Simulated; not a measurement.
# CdGe3, PBE0: a self-consistent calculation at fixed positions

Program: an electronic-structure code (development build), plane waves with its own PAW datasets. The cell is a known structure type with other elements put in, at an estimated volume. It was generated, and needn't be a real material.

## Input

Lengths are in Å, energies in eV and positions fractional. Keys for the starting density, mixing and convergence are left out.

```yaml
crystal:
  lattice:
    - [3.791157, 2.188828, 1.54131]
    - [-3.791157, 2.188828, 1.54131]
    - [0.0, -4.377648, 1.54131]
  atoms:
    - { symbol: Cd, position: [0.0, 0.0, 0.0] }
    - { symbol: Ge, position: [0.5085, 0.0069, 0.5085] }
    - { symbol: Ge, position: [0.5085, 0.5085, 0.0069] }
    - { symbol: Ge, position: [0.0069, 0.5085, 0.5085] }
kpoints:
  mp_grid: { grid: [3, 3, 3], shift: [0, 0, 0] }
magnetization:
  spin_polarized: false
scf:
  occupations: { method: methfessel_paxton, width: 0.0434 }
hamiltonian:
  pseudopotentials: { kind: paw }
  xc: pbe0
basis:
  ecutwfc: 420
```

## Result

The hybrid ran on the mesh above. Its free energy and density were then corrected to a 5×5×5 mesh, by adding the change that a PBE run showed between the two meshes.

- Free energy: -21143.0841 eV per cell, -5285.7710 eV per atom (its zero depends on the PAW datasets)
- Valence electrons: 62
- k-points at the start of the run: 6
- Spin: not polarised

Electrons near each atom are the smooth valence density's integral over a sphere (radii in Å: Cd 1.40, Ge 1.40). The spheres may overlap, only waves up to 11 Å⁻¹ are summed, and the values aren't ionic charges.

| Atom | Electrons |
|---|---|
| Cd 1 | 19.06 |
| Ge 2 | 12.96 |
| Ge 3 | 12.96 |
| Ge 4 | 12.96 |

Long-wave Fourier components of the smooth valence density, as its integral over the cell times exp(-iG·r), in electrons:

| h k l | d, Å | Re | Im |
|---|---|---|---|
| 0 1 -1 | 3.791 | 4.52 | 0.00 |
| 1 0 -1 | 3.791 | 4.52 | 0.00 |
| 1 -1 0 | 3.791 | 4.52 | 0.00 |
| 0 0 1 | 3.781 | 4.55 | 0.69 |
| 0 1 0 | 3.781 | 4.55 | 0.69 |
| 1 0 0 | 3.781 | 4.55 | 0.69 |
| 1 1 -1 | 2.677 | 39.2 | -1.34 |
| 1 -1 1 | 2.677 | 39.2 | -1.34 |
| 1 -1 -1 | 2.677 | 39.2 | 1.34 |
| 1 1 -2 | 2.189 | 2.44 | -0.32 |
| 1 -2 1 | 2.189 | 2.44 | -0.32 |
| 2 -1 -1 | 2.189 | 2.44 | 0.32 |
| 0 1 -2 | 2.187 | 2.43 | -0.18 |
| 0 2 -1 | 2.187 | 2.43 | 0.18 |

This state isn't known to be the ground state.
